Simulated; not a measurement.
# Pb2Ti2O6, r2SCAN +U: a self-consistent calculation at fixed positions

Program: an electronic-structure code (development build), plane waves with its own PAW datasets. The cell matches entry 9011191 of the Crystallography Open Database, at 1.046 times its volume per atom.

## Input

Lengths are in Å, energies in eV and positions fractional. Keys for the starting density, mixing and convergence are left out.

```yaml
crystal:
  lattice:
    - [7.91567527, 0.0, 0.0]
    - [0.0, 3.95783763, 0.0]
    - [0.0, 0.0, 4.22988187]
  atoms:
    - { symbol: Pb, position: [0.0, 0.0, 0.0] }
    - { symbol: Pb, position: [0.5, 0.0, 0.0] }
    - { symbol: Ti, position: [0.25, 0.5, 0.541] }
    - { symbol: Ti, position: [0.75, 0.5, 0.541] }
    - { symbol: O, position: [0.25, 0.5, 0.1148] }
    - { symbol: O, position: [0.75, 0.5, 0.1148] }
    - { symbol: O, position: [0.25, 0.0, 0.6208] }
    - { symbol: O, position: [0.75, 0.0, 0.6208] }
    - { symbol: O, position: [0.0, 0.5, 0.6208] }
    - { symbol: O, position: [0.5, 0.5, 0.6208] }
kpoints:
  mp_grid: { grid: [3, 5, 4], shift: [0.5, 0.5, 0.5] }
magnetization:
  spin_polarized: false
scf:
  occupations: { method: fermi_dirac, width: 0.0889 }
hamiltonian:
  pseudopotentials: { kind: paw }
  xc: r2scan
  hubbard:
    projectors: all-electron-ortho-atomic
    sites: [{ species: Ti, l: d, u_eff: 3.41 }]
basis:
  ecutwfc: 500
```

## Result

- Free energy: -32265.9911 eV per cell, -3226.5991 eV per atom (its zero depends on the PAW datasets)
- Energy extrapolated to zero smearing: -32265.9911 eV per cell
- Valence electrons: 88
- k-points at the start of the run: 12
- Spin: not polarised

Electrons near each atom are the smooth valence density's integral over a sphere (radii in Å: Pb 1.40, Ti 1.40, O 0.95). The spheres may overlap, only waves up to 11 Å⁻¹ are summed, and the values aren't ionic charges.

| Atom | Electrons |
|---|---|
| Pb 1 | 11.79 |
| Pb 2 | 11.79 |
| Ti 3 | 11.62 |
| Ti 4 | 11.62 |
| O 5 | 5.71 |
| O 6 | 5.71 |
| O 7 | 5.73 |
| O 8 | 5.73 |
| O 9 | 5.73 |
| O 10 | 5.73 |

Eigenvalues of the Hubbard occupation matrices (for one spin):

- Ti 3 3d: 0.13 0.18 0.18 0.27 0.28
- Ti 4 3d: 0.13 0.18 0.18 0.27 0.28

Long-wave Fourier components of the smooth valence density, as its integral over the cell times exp(-iG·r), in electrons:

| h k l | d, Å | Re | Im |
|---|---|---|---|
| 0 0 1 | 4.230 | -4.87 | 11.9 |
| 2 0 0 | 3.958 | -8.54 | 0.00 |
| 0 1 0 | 3.958 | -8.54 | 0.00 |
| 2 0 1 | 2.890 | 21.0 | 2.33 |
| 2 0 -1 | 2.890 | 21.0 | -2.33 |
| 0 1 1 | 2.890 | 21.0 | 2.33 |
| 0 1 -1 | 2.890 | 21.0 | -2.33 |
| 2 1 0 | 2.799 | 18.5 | 0.00 |
| 2 -1 0 | 2.799 | 18.5 | 0.00 |
| 2 1 1 | 2.334 | 16.3 | -12.3 |
| 2 1 -1 | 2.334 | 16.3 | 12.3 |
| 2 -1 1 | 2.334 | 16.3 | -12.3 |
| 2 -1 -1 | 2.334 | 16.3 | 12.3 |
| 0 0 2 | 2.115 | 19.8 | -24.8 |

This state isn't known to be the ground state.
